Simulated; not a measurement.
# Sr2F11Pb2, RPBE: a self-consistent calculation at fixed positions

Program: an electronic-structure code (development build), plane waves with its own PAW datasets. The cell is a crystal's, with a point defect. It was generated, and needn't be a real material.

## Input

Lengths are in Å, energies in eV and positions fractional. Keys for the starting density, mixing and convergence are left out.

```yaml
crystal:
  lattice:
    - [5.221634, 0.007934, -0.069862]
    - [0.007934, 5.322002, -0.078158]
    - [-0.120147, -0.134413, 8.845262]
  atoms:
    - { symbol: Sr, position: [0.988635, 0.006666, 0.997232] }
    - { symbol: Sr, position: [0.002351, 0.984126, 0.509923] }
    - { symbol: F, position: [0.228023, 0.218136, 0.260606] }
    - { symbol: F, position: [0.810633, 0.201473, 0.738621] }
    - { symbol: F, position: [0.790374, 0.810883, 0.249567] }
    - { symbol: F, position: [0.205155, 0.814519, 0.750722] }
    - { symbol: F, position: [0.207427, 0.853073, 0.257041] }
    - { symbol: F, position: [0.15917, 0.210916, 0.733838] }
    - { symbol: F, position: [0.784432, 0.189663, 0.263044] }
    - { symbol: F, position: [0.025595, 0.539339, 0.507937] }
    - { symbol: F, position: [0.50396, 0.99938, 0.991803] }
    - { symbol: F, position: [0.495041, 0.494828, 0.006785] }
    - { symbol: F, position: [0.472785, 0.488051, 0.494458] }
    - { symbol: Pb, position: [0.490446, 0.48843, 0.2488] }
    - { symbol: Pb, position: [0.495794, 0.505286, 0.734482] }
kpoints:
  mp_grid: { grid: [4, 4, 2], shift: [0.0, 0.5, 0.5] }
magnetization:
  spin_polarized: false
scf:
  occupations: { method: fermi_dirac }
  lower_state_search: "off"
hamiltonian:
  pseudopotentials: { kind: paw }
  xc: rpbe
total_charge: 1
basis:
  ecutwfc: 420
```

## Result

- Free energy: -39867.0841 eV per cell, -2657.8056 eV per atom (its zero depends on the PAW datasets)
- Energy extrapolated to zero smearing: -39866.9317 eV per cell
- Valence electrons: 124
- k-points at the start of the run: 16
- Spin: not polarised

Electrons near each atom are the smooth valence density's integral over a sphere (radii in Å: Sr 1.40, F 0.96, Pb 1.40). The spheres may overlap, only waves up to 11 Å⁻¹ are summed, and the values aren't ionic charges.

| Atom | Electrons |
|---|---|
| Sr 1 | 7.90 |
| Sr 2 | 7.99 |
| F 3 | 6.68 |
| F 4 | 6.63 |
| F 5 | 6.59 |
| F 6 | 6.66 |
| F 7 | 6.61 |
| F 8 | 6.63 |
| F 9 | 6.64 |
| F 10 | 6.62 |
| F 11 | 6.60 |
| F 12 | 6.66 |
| F 13 | 6.71 |
| Pb 14 | 11.89 |
| Pb 15 | 11.78 |

Long-wave Fourier components of the smooth valence density, as its integral over the cell times exp(-iG·r), in electrons:

| h k l | d, Å | Re | Im |
|---|---|---|---|
| 0 0 1 | 8.840 | -3.59 | -6.09 |
| 0 1 0 | 5.320 | -3.68 | -6.79 |
| 1 0 0 | 5.220 | -6.67 | -8.53 |
| 0 1 -1 | 4.620 | 9.06 | 2.35 |
| 1 0 -1 | 4.549 | -18.3 | -0.08 |
| 0 1 1 | 4.499 | 17.0 | -3.29 |
| 1 0 1 | 4.443 | -7.75 | 5.93 |
| 0 0 2 | 4.420 | -25.1 | -2.40 |
| 1 1 0 | 3.731 | 38.3 | 0.89 |
| 1 -1 0 | 3.722 | 28.4 | 1.44 |
| 1 1 -1 | 3.487 | -8.22 | -9.24 |
| 0 1 -2 | 3.451 | 1.86 | 5.22 |
| 1 -1 1 | 3.432 | -4.06 | -6.53 |
| 1 -1 -1 | 3.428 | 2.46 | 8.21 |

This state isn't known to be the ground state.
